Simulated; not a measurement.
# Ir2Mo6, r2SCAN: a self-consistent calculation at fixed positions

Program: an electronic-structure code (development build), plane waves with its own PAW datasets. The cell is a known structure type with other elements put in, at an estimated volume. It was generated, and needn't be a real material.

## Input

Lengths are in Å, energies in eV and positions fractional. Keys for the starting density, mixing and convergence are left out.

```yaml
crystal:
  lattice:
    - [4.920489, 0.0, 0.0]
    - [0.0, 4.920489, 0.0]
    - [0.0, 0.0, 4.920489]
  atoms:
    - { symbol: Ir, position: [0.0, 0.0, 0.0] }
    - { symbol: Ir, position: [0.5, 0.5, 0.5] }
    - { symbol: Mo, position: [0.25, 0.0, 0.5] }
    - { symbol: Mo, position: [0.5, 0.75, 0.0] }
    - { symbol: Mo, position: [0.75, 0.0, 0.5] }
    - { symbol: Mo, position: [0.5, 0.25, 0.0] }
    - { symbol: Mo, position: [0.0, 0.5, 0.75] }
    - { symbol: Mo, position: [0.0, 0.5, 0.25] }
kpoints:
  mp_grid: { grid: [4, 4, 4], shift: [0.5, 0.5, 0.5] }
magnetization:
  spin_polarized: false
scf:
  occupations: { method: gaussian, width: 0.0621 }
  lower_state_search: "off"
hamiltonian:
  pseudopotentials: { kind: paw }
  xc: r2scan
basis:
  ecutwfc: 500
```

## Result

- Free energy: -53704.0810 eV per cell, -6713.0101 eV per atom (its zero depends on the PAW datasets)
- Energy extrapolated to zero smearing: -53704.0672 eV per cell
- Valence electrons: 118
- k-points at the start of the run: 4
- Spin: not polarised

Electrons near each atom are the smooth valence density's integral over a sphere (radii in Å: Ir 1.40, Mo 1.40). The spheres may overlap, only waves up to 11 Å⁻¹ are summed, and the values aren't ionic charges.

| Atom | Electrons |
|---|---|
| Ir 1 | 16.32 |
| Ir 2 | 16.32 |
| Mo 3 | 12.98 |
| Mo 4 | 12.98 |
| Mo 5 | 12.98 |
| Mo 6 | 12.98 |
| Mo 7 | 12.98 |
| Mo 8 | 12.98 |

Long-wave Fourier components of the smooth valence density, as its integral over the cell times exp(-iG·r), in electrons:

| h k l | d, Å | Re | Im |
|---|---|---|---|
| 0 1 1 | 3.479 | 4.90 | 0.00 |
| 0 1 -1 | 3.479 | 4.90 | 0.00 |
| 1 0 1 | 3.479 | 4.90 | 0.00 |
| 1 0 -1 | 3.479 | 4.90 | 0.00 |
| 1 1 0 | 3.479 | 4.90 | 0.00 |
| 1 -1 0 | 3.479 | 4.90 | 0.00 |
| 0 0 2 | 2.460 | 28.0 | 0.00 |
| 0 2 0 | 2.460 | 28.0 | 0.00 |
| 2 0 0 | 2.460 | 28.0 | 0.00 |
| 0 1 2 | 2.200 | 20.3 | 0.00 |
| 0 1 -2 | 2.200 | 20.3 | 0.00 |
| 0 2 1 | 2.200 | -20.3 | 0.00 |
| 0 2 -1 | 2.200 | -20.3 | 0.00 |
| 1 0 2 | 2.200 | -20.3 | 0.00 |

This state isn't known to be the ground state.
